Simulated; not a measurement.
# Li8Zn4Si4, r2SCAN: a self-consistent calculation at fixed positions

Program: an electronic-structure code (development build), plane waves with its own PAW datasets. The cell matches entry 1528031 of the Crystallography Open Database, at 1.028 times its volume per atom.

## Input

Lengths are in Å, energies in eV and positions fractional. Keys for the starting density, mixing and convergence are left out.

```yaml
crystal:
  lattice:
    - [4.286536, 0.0, 0.0]
    - [-2.143268, 3.712249, 0.0]
    - [0.0, 0.0, 16.601116]
  atoms:
    - { symbol: Li, position: [0.3333, 0.6667, 0.042] }
    - { symbol: Li, position: [0.6667, 0.3333, 0.958] }
    - { symbol: Zn, position: [0.0, 0.0, 0.385] }
    - { symbol: Zn, position: [0.0, 0.0, 0.615] }
    - { symbol: Li, position: [0.3333, 0.6667, 0.542] }
    - { symbol: Li, position: [0.6667, 0.3333, 0.458] }
    - { symbol: Zn, position: [0.0, 0.0, 0.135] }
    - { symbol: Zn, position: [0.0, 0.0, 0.865] }
    - { symbol: Si, position: [0.3333, 0.6667, 0.875] }
    - { symbol: Si, position: [0.6667, 0.3333, 0.125] }
    - { symbol: Li, position: [0.3333, 0.6667, 0.708] }
    - { symbol: Li, position: [0.6667, 0.3333, 0.292] }
    - { symbol: Li, position: [0.3333, 0.6667, 0.208] }
    - { symbol: Li, position: [0.6667, 0.3333, 0.792] }
    - { symbol: Si, position: [0.3333, 0.6667, 0.375] }
    - { symbol: Si, position: [0.6667, 0.3333, 0.625] }
kpoints:
  mp_grid: { grid: [5, 5, 1], shift: [0.0, 0.0, 0.0] }
magnetization:
  spin_polarized: false
scf:
  occupations: { method: fermi_dirac }
  lower_state_search: "off"
hamiltonian:
  pseudopotentials: { kind: paw }
  xc: r2scan
basis:
  ecutwfc: 500
```

## Result

- Free energy: -17504.7329 eV per cell, -1094.0458 eV per atom (its zero depends on the PAW datasets)
- Energy extrapolated to zero smearing: -17504.6956 eV per cell
- Valence electrons: 88
- k-points at the start of the run: 9
- Spin: not polarised

Electrons near each atom are the smooth valence density's integral over a sphere (radii in Å: Li 1.40, Zn 1.40, Si 1.40). The spheres may overlap, only waves up to 11 Å⁻¹ are summed, and the values aren't ionic charges.

| Atom | Electrons |
|---|---|
| Li 1 | 2.62 |
| Li 2 | 2.62 |
| Zn 3 | 11.34 |
| Zn 4 | 11.34 |
| Li 5 | 2.71 |
| Li 6 | 2.71 |
| Zn 7 | 11.33 |
| Zn 8 | 11.33 |
| Si 9 | 3.36 |
| Si 10 | 3.36 |
| Li 11 | 2.61 |
| Li 12 | 2.61 |
| Li 13 | 2.72 |
| Li 14 | 2.72 |
| Si 15 | 3.33 |
| Si 16 | 3.33 |

Long-wave Fourier components of the smooth valence density, as its integral over the cell times exp(-iG·r), in electrons:

| h k l | d, Å | Re | Im |
|---|---|---|---|
| 0 0 1 | 16.601 | -2.11 | 0.00 |
| 0 0 3 | 5.534 | -5.65 | 0.00 |
| 0 0 4 | 4.150 | -37.9 | 0.00 |
| 1 -1 0 | 3.712 | 25.5 | 0.00 |
| 0 1 0 | 3.712 | 25.5 | 0.00 |
| 1 0 0 | 3.712 | 25.5 | 0.00 |
| 1 -1 1 | 3.623 | -1.63 | 0.00 |
| 1 -1 -1 | 3.623 | -1.65 | 0.00 |
| 0 1 1 | 3.623 | -1.63 | 0.00 |
| 0 1 -1 | 3.623 | -1.65 | 0.00 |
| 1 0 1 | 3.623 | -1.65 | 0.00 |
| 1 0 -1 | 3.623 | -1.63 | 0.00 |
| 1 -1 2 | 3.389 | 1.59 | 0.00 |
| 1 -1 -2 | 3.389 | -1.59 | 0.00 |

This state isn't known to be the ground state.
